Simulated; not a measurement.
# Mg4Cu2Lu2Pt2Sb4, r2SCAN: a self-consistent calculation at fixed positions

Program: an electronic-structure code (development build), plane waves with its own PAW datasets. The cell is a stack of two films. It was generated, and needn't be a real material.

## Input

Lengths are in Å, energies in eV and positions fractional. Keys for the starting density, mixing and convergence are left out.

```yaml
crystal:
  lattice:
    - [4.681584, -0.070425, 0.02274]
    - [2.279802, 4.065575, 0.085094]
    - [0.078121, 0.292454, 16.796982]
  atoms:
    - { symbol: Mg, position: [0.221798, 0.568207, 0.244118] }
    - { symbol: Mg, position: [0.519177, 0.907133, 0.50322] }
    - { symbol: Mg, position: [0.570706, 0.898871, 0.100815] }
    - { symbol: Mg, position: [0.897826, 0.229231, 0.354987] }
    - { symbol: Cu, position: [0.236148, 0.553112, 0.029994] }
    - { symbol: Cu, position: [0.56553, 0.920679, 0.296742] }
    - { symbol: Lu, position: [0.900715, 0.249759, 0.164975] }
    - { symbol: Lu, position: [0.2364, 0.544338, 0.43715] }
    - { symbol: Pt, position: [0.681628, 0.081982, 0.665425] }
    - { symbol: Pt, position: [0.994832, 0.433224, 0.87412] }
    - { symbol: Sb, position: [0.983944, 0.471842, 0.714843] }
    - { symbol: Sb, position: [0.34181, 0.842276, 0.938546] }
    - { symbol: Sb, position: [0.337655, 0.78256, 0.625299] }
    - { symbol: Sb, position: [0.655185, 0.103907, 0.823139] }
kpoints:
  mp_grid: { grid: [5, 5, 1], shift: [0.0, 0.5, 0.0] }
magnetization:
  spin_polarized: false
scf:
  occupations: { method: cold, width: 0.2888 }
  lower_state_search: "off"
hamiltonian:
  pseudopotentials: { kind: paw }
  xc: r2scan
basis:
  ecutwfc: 500
```

## Result

- Free energy: -101521.6850 eV per cell, -7251.5489 eV per atom (its zero depends on the PAW datasets)
- Energy extrapolated to zero smearing: -101521.6770 eV per cell
- Valence electrons: 224
- k-points at the start of the run: 13
- Spin: not polarised

Electrons near each atom are the smooth valence density's integral over a sphere (radii in Å: Mg 1.40, Cu 1.40, Lu 1.40, Pt 1.40, Sb 1.40). The spheres may overlap, only waves up to 11 Å⁻¹ are summed, and the values aren't ionic charges.

| Atom | Electrons |
|---|---|
| Mg 1 | 8.98 |
| Mg 2 | 9.21 |
| Mg 3 | 8.99 |
| Mg 4 | 8.98 |
| Cu 5 | 18.55 |
| Cu 6 | 18.26 |
| Lu 7 | 22.81 |
| Lu 8 | 22.82 |
| Pt 9 | 17.13 |
| Pt 10 | 17.03 |
| Sb 11 | 13.16 |
| Sb 12 | 13.24 |
| Sb 13 | 13.27 |
| Sb 14 | 13.11 |

Long-wave Fourier components of the smooth valence density, as its integral over the cell times exp(-iG·r), in electrons:

| h k l | d, Å | Re | Im |
|---|---|---|---|
| 0 0 1 | 16.788 | 5.29 | -4.19 |
| 0 0 2 | 8.394 | -11.9 | 1.62 |
| 0 0 3 | 5.596 | 7.33 | -2.51 |
| 0 0 4 | 4.197 | -18.0 | 23.1 |
| 1 0 0 | 4.118 | -2.16 | -12.1 |
| 0 1 0 | 4.098 | -7.61 | 2.36 |
| 0 1 1 | 4.014 | -8.91 | -8.00 |
| 1 1 0 | 4.012 | -12.7 | 12.6 |
| 1 0 -1 | 4.007 | 22.8 | -0.15 |
| 1 0 1 | 3.991 | 9.83 | 1.49 |
| 0 1 -1 | 3.948 | -8.55 | -11.2 |
| 1 1 1 | 3.926 | -7.03 | -21.3 |
| 1 1 -1 | 3.879 | 7.70 | -4.77 |
| 0 1 2 | 3.735 | -22.8 | 17.2 |

This state isn't known to be the ground state.
